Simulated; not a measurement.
# CsH3, PBE: a self-consistent calculation at fixed positions

Program: an electronic-structure code (development build), plane waves with its own PAW datasets. The cell is a known structure type with other elements put in, then strained and with its atoms displaced. It was generated, and needn't be a real material.

## Input

Lengths are in Å, energies in eV and positions fractional. Keys for the starting density, mixing and convergence are left out.

```yaml
crystal:
  lattice:
    - [0.004102, -2.047799, 3.270611]
    - [1.303577, -1.568002, -3.264639]
    - [5.676874, 0.005172, 0.010373]
  atoms:
    - { symbol: Cs, position: [0.979881, 0.008229, 0.985763] }
    - { symbol: H, position: [0.579095, 0.170076, 0.24278] }
    - { symbol: H, position: [0.41241, 0.829787, 0.754658] }
    - { symbol: H, position: [0.505845, 0.980117, 0.510681] }
kpoints:
  mp_grid: { grid: [6, 6, 4], shift: [0.5, 0.5, 0.5] }
magnetization:
  spin_polarized: false
scf:
  occupations: { method: fermi_dirac }
  lower_state_search: "off"
hamiltonian:
  pseudopotentials: { kind: paw }
  xc: pbe
basis:
  ecutwfc: 420
```

## Result

- Free energy: -5716.8562 eV per cell, -1429.2141 eV per atom (its zero depends on the PAW datasets)
- Energy extrapolated to zero smearing: -5716.8562 eV per cell
- Valence electrons: 12
- k-points at the start of the run: 72
- Spin: not polarised

Electrons near each atom are the smooth valence density's integral over a sphere (radii in Å: Cs 1.40, H 0.66). The spheres may overlap, only waves up to 11 Å⁻¹ are summed, and the values aren't ionic charges.

| Atom | Electrons |
|---|---|
| Cs 1 | 6.76 |
| H 2 | 0.63 |
| H 3 | 0.64 |
| H 4 | 0.51 |

Long-wave Fourier components of the smooth valence density, as its integral over the cell times exp(-iG·r), in electrons:

| h k l | d, Å | Re | Im |
|---|---|---|---|
| 0 0 1 | 5.226 | 5.20 | 0.56 |
| 1 -1 0 | 3.269 | 1.39 | 0.68 |
| 1 0 0 | 3.262 | 1.38 | 0.42 |
| 0 1 1 | 3.256 | 1.41 | 0.07 |
| 1 0 1 | 3.073 | 4.48 | 0.66 |
| 1 -1 -1 | 3.070 | 4.57 | 0.21 |
| 0 1 0 | 3.064 | 4.55 | -0.11 |
| 0 0 2 | 2.613 | 1.24 | 0.29 |
| 1 -1 1 | 2.545 | 1.67 | 0.39 |
| 1 0 -1 | 2.538 | 1.76 | 0.08 |
| 0 1 2 | 2.537 | 1.73 | 0.22 |
| 1 0 2 | 2.288 | 1.91 | 0.55 |
| 1 -1 -2 | 2.283 | 1.94 | -0.01 |
| 0 1 -1 | 2.282 | 1.94 | -0.30 |

This state isn't known to be the ground state.
